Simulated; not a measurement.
# Sr4As4Zn2, PBE: a self-consistent calculation at fixed positions

Program: an electronic-structure code (development build), plane waves with its own PAW datasets. The cell is a known structure type with other elements put in, at an estimated volume. It was generated, and needn't be a real material.

## Input

Lengths are in Å, energies in eV and positions fractional. Keys for the starting density, mixing and convergence are left out.

```yaml
crystal:
  lattice:
    - [0.0, 0.0, 6.420268]
    - [6.575842, -3.375524, 3.210134]
    - [6.575842, 3.375524, -3.210134]
  atoms:
    - { symbol: Sr, position: [0.30525, 0.05533, 0.66583] }
    - { symbol: Sr, position: [0.69475, 0.94467, 0.33417] }
    - { symbol: Sr, position: [0.19475, 0.66583, 0.05533] }
    - { symbol: Sr, position: [0.80525, 0.33417, 0.94467] }
    - { symbol: As, position: [0.2974, 0.81087, 0.40567] }
    - { symbol: As, position: [0.7026, 0.18913, 0.59433] }
    - { symbol: As, position: [0.2026, 0.40567, 0.81087] }
    - { symbol: As, position: [0.7974, 0.59433, 0.18913] }
    - { symbol: Zn, position: [0.25, 0.5, 0.5] }
    - { symbol: Zn, position: [0.75, 0.5, 0.5] }
kpoints:
  mp_grid: { grid: [4, 3, 3], shift: [0.0, 0.5, 0.5] }
magnetization:
  spin_polarized: false
scf:
  occupations: { method: fermi_dirac, width: 0.0249 }
  lower_state_search: "off"
hamiltonian:
  pseudopotentials: { kind: paw }
  xc: pbe
basis:
  ecutwfc: 420
```

## Result

- Free energy: -40248.9466 eV per cell, -4024.8947 eV per atom (its zero depends on the PAW datasets)
- Energy extrapolated to zero smearing: -40248.9466 eV per cell
- Valence electrons: 124
- k-points at the start of the run: 14
- Spin: not polarised

Electrons near each atom are the smooth valence density's integral over a sphere (radii in Å: Sr 1.40, As 1.40, Zn 1.40). The spheres may overlap, only waves up to 11 Å⁻¹ are summed, and the values aren't ionic charges.

| Atom | Electrons |
|---|---|
| Sr 1 | 8.00 |
| Sr 2 | 8.00 |
| Sr 3 | 8.00 |
| Sr 4 | 8.00 |
| As 5 | 14.11 |
| As 6 | 14.11 |
| As 7 | 14.11 |
| As 8 | 14.11 |
| Zn 9 | 11.38 |
| Zn 10 | 11.38 |

Long-wave Fourier components of the smooth valence density, as its integral over the cell times exp(-iG·r), in electrons:

| h k l | d, Å | Re | Im |
|---|---|---|---|
| 0 1 1 | 6.576 | 27.7 | 0.00 |
| 0 0 1 | 6.006 | -27.1 | 0.00 |
| 0 1 0 | 6.006 | -27.1 | 0.00 |
| 1 0 -2 | 3.798 | -21.8 | 0.00 |
| 1 1 1 | 3.798 | -21.8 | 0.00 |
| 1 2 0 | 3.798 | 21.8 | 0.00 |
| 1 -1 -1 | 3.798 | 21.8 | 0.00 |
| 0 1 2 | 3.677 | -19.0 | 0.00 |
| 0 2 1 | 3.677 | -19.0 | 0.00 |
| 0 1 -1 | 3.376 | -34.4 | 0.00 |
| 0 2 2 | 3.288 | -40.6 | 0.00 |
| 2 1 -1 | 3.210 | 44.8 | 0.00 |
| 0 0 2 | 3.003 | 12.3 | 0.00 |
| 0 2 0 | 3.003 | 12.3 | 0.00 |

This state isn't known to be the ground state.
